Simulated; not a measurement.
# F6SnFe, r2SCAN +U: a self-consistent calculation at fixed positions

Program: an electronic-structure code (development build), plane waves with its own PAW datasets. The cell is a crystal's, with a point defect. It was generated, and needn't be a real material.

## Input

Lengths are in Å, energies in eV and positions fractional. Keys for the starting density, mixing and convergence are left out.

```yaml
crystal:
  lattice:
    - [5.329178, 0.033626, -0.000222]
    - [-2.635468, 4.557348, 0.141248]
    - [-2.655079, 1.65287, 4.817571]
  atoms:
    - { symbol: F, position: [0.40337, 0.979657, 0.239467] }
    - { symbol: F, position: [0.016886, 0.191675, 0.250588] }
    - { symbol: F, position: [0.809134, 0.588306, 0.240099] }
    - { symbol: F, position: [0.580834, 0.021624, 0.75669] }
    - { symbol: Sn, position: [0.982121, 0.80604, 0.746827] }
    - { symbol: F, position: [0.194388, 0.426539, 0.75536] }
    - { symbol: Fe, position: [0.501206, 0.488032, 0.505932], spin: 4.0 }
    - { symbol: F, position: [0.998822, 0.999557, 0.990842] }
kpoints:
  mp_grid: { grid: [4, 4, 4], shift: [0.5, 0.0, 0.0] }
magnetization:
  spin_polarized: true
scf:
  occupations: { method: gaussian, width: 0.1903 }
hamiltonian:
  pseudopotentials: { kind: paw }
  xc: r2scan
  hubbard:
    projectors: all-electron-ortho-atomic
    sites: [{ species: Fe, l: d, u_eff: 3.92 }]
total_charge: 1
basis:
  ecutwfc: 500
```

## Result

- Free energy: -15375.0221 eV per cell, -1921.8778 eV per atom (its zero depends on the PAW datasets)
- Energy extrapolated to zero smearing: -15375.0145 eV per cell
- Valence electrons: 71
- k-points at the start of the run: 32
- Spin: collinear
- Total spin moment of the cell: about 7.0 μB

Electrons near each atom are the smooth valence density's integral over a sphere (radii in Å: F 0.96, Sn 1.40, Fe 1.40). The spheres may overlap, only waves up to 11 Å⁻¹ are summed, and the values aren't ionic charges. The spin moments are the program's own, from other spheres that don't overlap.

| Atom | Electrons | Spin moment, μB |
|---|---|---|
| F 1 | 6.44 | 0.55 |
| F 2 | 6.53 | 0.25 |
| F 3 | 6.46 | 0.53 |
| F 4 | 6.55 | 0.26 |
| Sn 5 | 11.77 | 0.03 |
| F 6 | 6.53 | 0.35 |
| Fe 7 | 14.37 | 3.97 |
| F 8 | 6.48 | 0.74 |

Eigenvalues of the Hubbard occupation matrices (spin up; spin down):

- Fe 7 3d: 0.99 0.99 0.99 0.99 1.00; 0.02 0.02 0.03 0.11 0.66

Long-wave Fourier components of the smooth valence density, as its integral over the cell times exp(-iG·r), in electrons:

| h k l | d, Å | Re | Im |
|---|---|---|---|
| 0 0 1 | 4.764 | -6.01 | 5.05 |
| 1 0 0 | 4.443 | 3.33 | 0.21 |
| 1 -1 -1 | 4.400 | -4.50 | -0.72 |
| 0 1 0 | 4.276 | 0.39 | 3.05 |
| 0 1 1 | 3.960 | 11.1 | 1.41 |
| 1 0 -1 | 3.832 | 14.3 | -2.71 |
| 1 -1 0 | 3.801 | 15.9 | -4.53 |
| 1 0 1 | 2.871 | 18.0 | 1.80 |
| 1 -1 -2 | 2.860 | 19.9 | 1.87 |
| 0 1 -1 | 2.734 | 21.2 | 0.36 |
| 2 -1 -1 | 2.664 | -0.58 | -2.92 |
| 1 1 0 | 2.658 | 2.59 | 2.94 |
| 1 -2 -1 | 2.630 | 0.39 | -0.15 |
| 0 1 2 | 2.493 | -9.44 | -1.58 |

This state isn't known to be the ground state.
